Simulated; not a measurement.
# Cr4O8H3, revPBE: a self-consistent calculation at fixed positions

Program: an electronic-structure code (development build), plane waves with its own PAW datasets. The cell is a crystal's, with a point defect. It was generated, and needn't be a real material.

## Input

Lengths are in Å, energies in eV and positions fractional. Keys for the starting density, mixing and convergence are left out.

```yaml
crystal:
  lattice:
    - [4.945534, -0.023415, -0.01397]
    - [-0.029188, 4.310843, 2.925789]
    - [0.012199, -4.368664, 3.009824]
  atoms:
    - { symbol: Cr, position: [0.992753, 0.62729, 0.378459] }
    - { symbol: Cr, position: [0.00701, 0.107855, 0.861346] }
    - { symbol: Cr, position: [0.500733, 0.123421, 0.383602] }
    - { symbol: Cr, position: [0.516977, 0.610257, 0.871012] }
    - { symbol: O, position: [0.349282, 0.742699, 0.252413] }
    - { symbol: O, position: [0.356544, 0.238985, 0.772775] }
    - { symbol: O, position: [0.853101, 0.01989, 0.495285] }
    - { symbol: O, position: [0.857353, 0.522478, 0.998953] }
    - { symbol: O, position: [0.669868, 0.502473, 0.484502] }
    - { symbol: O, position: [0.664405, 0.004645, 0.979748] }
    - { symbol: O, position: [0.16068, 0.241291, 0.246567] }
    - { symbol: O, position: [0.169294, 0.749535, 0.751483] }
    - { symbol: H, position: [0.52095, 0.608437, 0.412155] }
    - { symbol: H, position: [0.035137, 0.142219, 0.356147] }
    - { symbol: H, position: [0.021866, 0.639047, 0.84508] }
kpoints:
  mp_grid: { grid: [4, 4, 4], shift: [0.0, 0.5, 0.5] }
magnetization:
  spin_polarized: false
scf:
  occupations: { method: fermi_dirac }
  lower_state_search: "off"
hamiltonian:
  pseudopotentials: { kind: paw }
  xc: revpbe
basis:
  ecutwfc: 420
```

## Result

- Free energy: -18120.6351 eV per cell, -1208.0423 eV per atom (its zero depends on the PAW datasets)
- Energy extrapolated to zero smearing: -18120.3661 eV per cell
- Valence electrons: 107
- k-points at the start of the run: 32
- Spin: not polarised

Electrons near each atom are the smooth valence density's integral over a sphere (radii in Å: Cr 1.40, O 0.95, H 0.66). The spheres may overlap, only waves up to 11 Å⁻¹ are summed, and the values aren't ionic charges.

| Atom | Electrons |
|---|---|
| Cr 1 | 14.01 |
| Cr 2 | 14.03 |
| Cr 3 | 13.78 |
| Cr 4 | 13.87 |
| O 5 | 5.67 |
| O 6 | 5.63 |
| O 7 | 5.71 |
| O 8 | 5.70 |
| O 9 | 5.87 |
| O 10 | 5.60 |
| O 11 | 5.81 |
| O 12 | 5.81 |
| H 13 | 0.85 |
| H 14 | 0.85 |
| H 15 | 0.78 |

Long-wave Fourier components of the smooth valence density, as its integral over the cell times exp(-iG·r), in electrons:

| h k l | d, Å | Re | Im |
|---|---|---|---|
| 1 0 0 | 4.945 | 0.99 | 1.15 |
| 0 0 1 | 4.944 | -1.32 | 1.13 |
| 0 1 0 | 4.855 | 0.21 | 0.81 |
| 0 1 -1 | 4.339 | -0.51 | -0.39 |
| 1 0 1 | 3.497 | -0.26 | -0.69 |
| 1 0 -1 | 3.495 | 0.06 | -0.68 |
| 1 -1 0 | 3.482 | 2.66 | -3.09 |
| 1 1 0 | 3.447 | 0.50 | -0.50 |
| 1 -1 1 | 3.277 | 3.34 | 34.9 |
| 1 1 -1 | 3.246 | 0.08 | -34.8 |
| 0 1 1 | 2.967 | -0.60 | 1.97 |
| 0 1 -2 | 2.620 | -1.10 | -0.08 |
| 0 2 -1 | 2.580 | 1.15 | -1.16 |
| 1 -1 -1 | 2.551 | 15.6 | -1.64 |

This state isn't known to be the ground state.
